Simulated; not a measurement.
# Be2Li2P2TlSc3B, PBE: a self-consistent calculation at fixed positions

Program: an electronic-structure code (development build), plane waves with its own PAW datasets. The cell is a stack of two films. It was generated, and needn't be a real material.

## Input

Lengths are in Å, energies in eV and positions fractional. Keys for the starting density, mixing and convergence are left out.

```yaml
crystal:
  lattice:
    - [4.163493, 0.049774, -0.050739]
    - [0.064546, 5.405168, -0.053005]
    - [-0.110886, -0.089326, 9.150666]
  atoms:
    - { symbol: Be, position: [0.207939, 0.005947, 0.093322] }
    - { symbol: Be, position: [0.711757, 0.993744, 0.311342] }
    - { symbol: Li, position: [0.207417, 0.652631, 0.314249] }
    - { symbol: Li, position: [0.710688, 0.336381, 0.103628] }
    - { symbol: P, position: [0.227219, 0.209095, 0.30807] }
    - { symbol: P, position: [0.705667, 0.766986, 0.104217] }
    - { symbol: Tl, position: [0.17967, 0.892219, 0.848407] }
    - { symbol: Sc, position: [0.65602, 0.402826, 0.846096] }
    - { symbol: Sc, position: [0.148232, 0.408848, 0.598345] }
    - { symbol: Sc, position: [0.678075, 0.897839, 0.612025] }
    - { symbol: B, position: [0.643614, 0.382968, 0.601696] }
kpoints:
  mp_grid: { grid: [4, 4, 2], shift: [0.5, 0.5, 0.0] }
magnetization:
  spin_polarized: false
scf:
  occupations: { method: gaussian, width: 0.103 }
  lower_state_search: "off"
hamiltonian:
  pseudopotentials: { kind: paw }
  xc: pbe
total_charge: -2
basis:
  ecutwfc: 420
```

## Result

- Free energy: -20097.5891 eV per cell, -1827.0536 eV per atom (its zero depends on the PAW datasets)
- Energy extrapolated to zero smearing: -20097.5670 eV per cell
- Valence electrons: 71
- k-points at the start of the run: 16
- Spin: not polarised

Electrons near each atom are the smooth valence density's integral over a sphere (radii in Å: Be 1.31, Li 1.40, P 1.39, Tl 1.40, Sc 1.40, B 1.15). The spheres may overlap, only waves up to 11 Å⁻¹ are summed, and the values aren't ionic charges.

| Atom | Electrons |
|---|---|
| Be 1 | 1.98 |
| Be 2 | 1.84 |
| Li 3 | 2.78 |
| Li 4 | 2.96 |
| P 5 | 4.59 |
| P 6 | 4.58 |
| Tl 7 | 11.53 |
| Sc 8 | 9.70 |
| Sc 9 | 10.00 |
| Sc 10 | 9.53 |
| B 11 | 2.95 |

Long-wave Fourier components of the smooth valence density, as its integral over the cell times exp(-iG·r), in electrons:

| h k l | d, Å | Re | Im |
|---|---|---|---|
| 0 0 1 | 9.147 | -1.77 | 18.6 |
| 0 1 0 | 5.403 | -0.06 | 0.29 |
| 0 1 -1 | 4.692 | 3.78 | 4.49 |
| 0 1 1 | 4.614 | 1.59 | 2.33 |
| 0 0 2 | 4.574 | -4.47 | -3.22 |
| 1 0 0 | 4.162 | -0.89 | 0.73 |
| 1 0 -1 | 3.823 | 0.40 | 2.57 |
| 1 0 1 | 3.754 | -3.29 | 1.03 |
| 0 1 -2 | 3.524 | -0.79 | -2.41 |
| 0 1 2 | 3.458 | -2.20 | 1.67 |
| 1 1 0 | 3.335 | 1.26 | -0.97 |
| 1 -1 0 | 3.260 | 0.03 | -2.60 |
| 1 1 -1 | 3.165 | 13.9 | -14.0 |
| 1 0 -2 | 3.115 | -8.09 | 1.90 |

This state isn't known to be the ground state.
